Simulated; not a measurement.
# PbDyAu, PBE: a self-consistent calculation at fixed positions

Program: an electronic-structure code (development build), plane waves with its own PAW datasets. The cell is a slab in vacuum. It was generated, and needn't be a real material.

## Input

Lengths are in Å, energies in eV and positions fractional. Keys for the starting density, mixing and convergence are left out.

```yaml
crystal:
  lattice:
    - [6.565041, 0.0, 0.0]
    - [0.031263, -4.613593, 0.0]
    - [0.0, 0.0, 13.300549]
  atoms:
    - { symbol: Pb, position: [0.287248, 0.280473, 0.08992] }
    - { symbol: Dy, position: [0.764486, 0.274979, 0.083073] }
    - { symbol: Au, position: [0.499818, 0.69646, 0.098984] }
kpoints:
  mp_grid: { grid: [3, 4, 1], shift: [0.5, 0.5, 0.0] }
magnetization:
  spin_polarized: true
scf:
  occupations: { method: fermi_dirac }
hamiltonian:
  pseudopotentials: { kind: paw }
  xc: pbe
basis:
  ecutwfc: 420
```

## Result

- Free energy: -35659.0625 eV per cell, -11886.3542 eV per atom (its zero depends on the PAW datasets)
- Energy extrapolated to zero smearing: -35658.9592 eV per cell
- Valence electrons: 53
- k-points at the start of the run: 6
- Spin: collinear
- Total spin moment of the cell: about 4.6 μB

Electrons near each atom are the smooth valence density's integral over a sphere (radii in Å: Pb 1.40, Dy 1.40, Au 1.40). The spheres may overlap, only waves up to 11 Å⁻¹ are summed, and the values aren't ionic charges. The spin moments are the program's own, from other spheres that don't overlap.

| Atom | Electrons | Spin moment, μB |
|---|---|---|
| Pb 1 | 12.21 | 0.00 |
| Dy 2 | 17.83 | 4.39 |
| Au 3 | 18.05 | 0.00 |

Long-wave Fourier components of the smooth valence density, as the integral over the cell of the density times exp(-iG·r), in electrons:

| h k l | d, Å | Re | Im |
|---|---|---|---|
| 0 0 1 | 13.300 | 43.2 | -27.7 |
| 0 0 2 | 6.650 | 19.5 | -42.4 |
| 1 0 0 | 6.565 | -18.5 | 5.60 |
| 1 0 1 | 5.887 | -12.1 | 15.6 |
| 1 0 -1 | 5.887 | -17.0 | -5.30 |
| 1 0 2 | 4.672 | -0.71 | 19.2 |
| 1 0 -2 | 4.672 | -9.82 | -11.9 |
| 0 1 0 | 4.614 | -9.52 | -11.2 |
| 0 0 3 | 4.434 | -5.55 | -40.3 |
| 0 1 1 | 4.359 | -12.4 | -4.96 |
| 0 1 -1 | 4.359 | -3.06 | -15.2 |
| 0 1 2 | 3.791 | -11.6 | 1.03 |
| 0 1 -2 | 3.791 | 4.88 | -14.8 |
| 1 1 0 | 3.787 | 10.2 | -12.9 |

This state isn't known to be the ground state. An open f shell has many self-consistent states, and a run often ends in a higher one.
